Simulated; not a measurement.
# C16Si16Nd8, a composed functional: a self-consistent calculation at fixed positions

Program: an electronic-structure code (development build), plane waves with its own PAW datasets. The cell is a slab in vacuum. It was generated, and needn't be a real material.

## Input

Lengths are in Å, energies in eV and positions fractional. Keys for the starting density, mixing and convergence are left out.

```yaml
crystal:
  lattice:
    - [5.874862, 0.0, 0.0]
    - [-0.037175, -7.199448, 0.0]
    - [0.0, 0.0, 24.028247]
  atoms:
    - { symbol: C, position: [0.147137, 0.430766, 0.036983] }
    - { symbol: C, position: [0.12796, 0.742165, 0.17014] }
    - { symbol: C, position: [0.117973, 0.09648, 0.327255] }
    - { symbol: C, position: [0.087157, 0.394613, 0.468154] }
    - { symbol: C, position: [0.327153, 0.071221, 0.108996] }
    - { symbol: C, position: [0.310941, 0.395301, 0.256077] }
    - { symbol: C, position: [0.296045, 0.750683, 0.388602] }
    - { symbol: C, position: [0.259923, 0.087824, 0.535822] }
    - { symbol: C, position: [0.818977, 0.967653, 0.130447] }
    - { symbol: C, position: [0.809069, 0.272282, 0.281487] }
    - { symbol: C, position: [0.823319, 0.61633, 0.418979] }
    - { symbol: C, position: [0.79338, 0.9429, 0.561073] }
    - { symbol: C, position: [0.665825, 0.307664, 0.05594] }
    - { symbol: C, position: [0.666207, 0.635342, 0.202763] }
    - { symbol: C, position: [0.614451, 0.975726, 0.345055] }
    - { symbol: C, position: [0.626007, 0.283062, 0.484807] }
    - { symbol: Si, position: [0.362916, 0.289261, 0.065488] }
    - { symbol: Si, position: [0.34649, 0.607893, 0.203222] }
    - { symbol: Si, position: [0.312436, 0.925596, 0.352202] }
    - { symbol: Si, position: [0.31651, 0.277405, 0.494241] }
    - { symbol: Si, position: [0.128086, 0.967175, 0.127054] }
    - { symbol: Si, position: [0.115698, 0.283123, 0.274567] }
    - { symbol: Si, position: [0.089158, 0.614396, 0.41763] }
    - { symbol: Si, position: [0.073737, 0.934802, 0.561164] }
    - { symbol: Si, position: [0.609787, 0.099271, 0.098302] }
    - { symbol: Si, position: [0.60221, 0.429523, 0.246813] }
    - { symbol: Si, position: [0.57607, 0.75022, 0.390659] }
    - { symbol: Si, position: [0.572517, 0.10858, 0.527267] }
    - { symbol: Si, position: [0.853283, 0.447366, 0.030867] }
    - { symbol: Si, position: [0.831231, 0.748904, 0.172269] }
    - { symbol: Si, position: [0.837243, 0.065601, 0.316506] }
    - { symbol: Si, position: [0.781851, 0.417104, 0.460744] }
    - { symbol: Nd, position: [0.023768, 0.028203, 0.002169] }
    - { symbol: Nd, position: [0.98255, 0.363112, 0.151506] }
    - { symbol: Nd, position: [0.970019, 0.666391, 0.30557] }
    - { symbol: Nd, position: [0.93988, 0.009129, 0.43442] }
    - { symbol: Nd, position: [0.486869, 0.692728, 0.081528] }
    - { symbol: Nd, position: [0.47831, 0.030563, 0.224288] }
    - { symbol: Nd, position: [0.464749, 0.321494, 0.369256] }
    - { symbol: Nd, position: [0.440412, 0.679295, 0.513759] }
kpoints:
  mp_grid: { grid: [3, 3, 1], shift: [0.5, 0.5, 0.0] }
magnetization:
  spin_polarized: false
scf:
  occupations: { method: fermi_dirac, width: 0.1002 }
  lower_state_search: "off"
hamiltonian:
  pseudopotentials: { kind: paw }
  xc:
    exchange: { pbe: { weight: 1.0, kappa: 0.991, mu: 0.2279 } }
    correlation: pbesol
basis:
  ecutwfc: 420
```

## Result

- Free energy: -73093.0487 eV per cell, -1827.3262 eV per atom (its zero depends on the PAW datasets)
- Energy extrapolated to zero smearing: -73090.7395 eV per cell
- Valence electrons: 240
- k-points at the start of the run: 5
- Spin: not polarised

Electrons near each atom are the smooth valence density's integral over a sphere (radii in Å: C 1.06, Si 1.40, Nd 1.40). The spheres may overlap, only waves up to 11 Å⁻¹ are summed, and the values aren't ionic charges.

| Atom | Electrons |
|---|---|
| C 1 | 3.93 |
| C 2 | 4.14 |
| C 3 | 4.29 |
| C 4 | 4.10 |
| C 5 | 4.59 |
| C 6 | 4.46 |
| C 7 | 4.67 |
| C 8 | 4.30 |
| C 9 | 4.17 |
| C 10 | 4.21 |
| C 11 | 4.38 |
| C 12 | 3.86 |
| C 13 | 4.32 |
| C 14 | 4.42 |
| C 15 | 4.27 |
| C 16 | 4.67 |
| Si 17 | 4.72 |
| Si 18 | 4.34 |
| Si 19 | 5.46 |
| Si 20 | 5.12 |
| Si 21 | 5.29 |
| Si 22 | 5.42 |
| Si 23 | 5.17 |
| Si 24 | 4.53 |
| Si 25 | 5.11 |
| Si 26 | 4.70 |
| Si 27 | 4.76 |
| Si 28 | 4.76 |
| Si 29 | 4.56 |
| Si 30 | 5.48 |
| Si 31 | 5.56 |
| Si 32 | 5.56 |
| Nd 33 | 11.51 |
| Nd 34 | 11.62 |
| Nd 35 | 11.67 |
| Nd 36 | 11.62 |
| Nd 37 | 11.57 |
| Nd 38 | 11.60 |
| Nd 39 | 11.64 |
| Nd 40 | 11.54 |

Long-wave Fourier components of the smooth valence density, as its integral over the cell times exp(-iG·r), in electrons:

| h k l | d, Å | Re | Im |
|---|---|---|---|
| 0 0 1 | 24.028 | -24.8 | -125 |
| 0 0 2 | 12.014 | 27.9 | -7.35 |
| 0 0 3 | 8.009 | -12.7 | -28.3 |
| 0 1 0 | 7.199 | 11.4 | -4.39 |
| 0 1 1 | 6.896 | -5.53 | -2.67 |
| 0 1 -1 | 6.896 | 1.61 | -8.75 |
| 0 1 2 | 6.176 | 11.0 | -2.35 |
| 0 1 -2 | 6.176 | 5.15 | 0.76 |
| 0 0 4 | 6.007 | 9.70 | -15.5 |
| 1 0 0 | 5.875 | 1.72 | -2.31 |
| 1 0 1 | 5.707 | 10.1 | -0.39 |
| 1 0 -1 | 5.707 | 8.00 | -0.93 |
| 0 1 3 | 5.354 | 4.37 | 0.53 |
| 0 1 -3 | 5.354 | 5.82 | -12.7 |

This state isn't known to be the ground state.
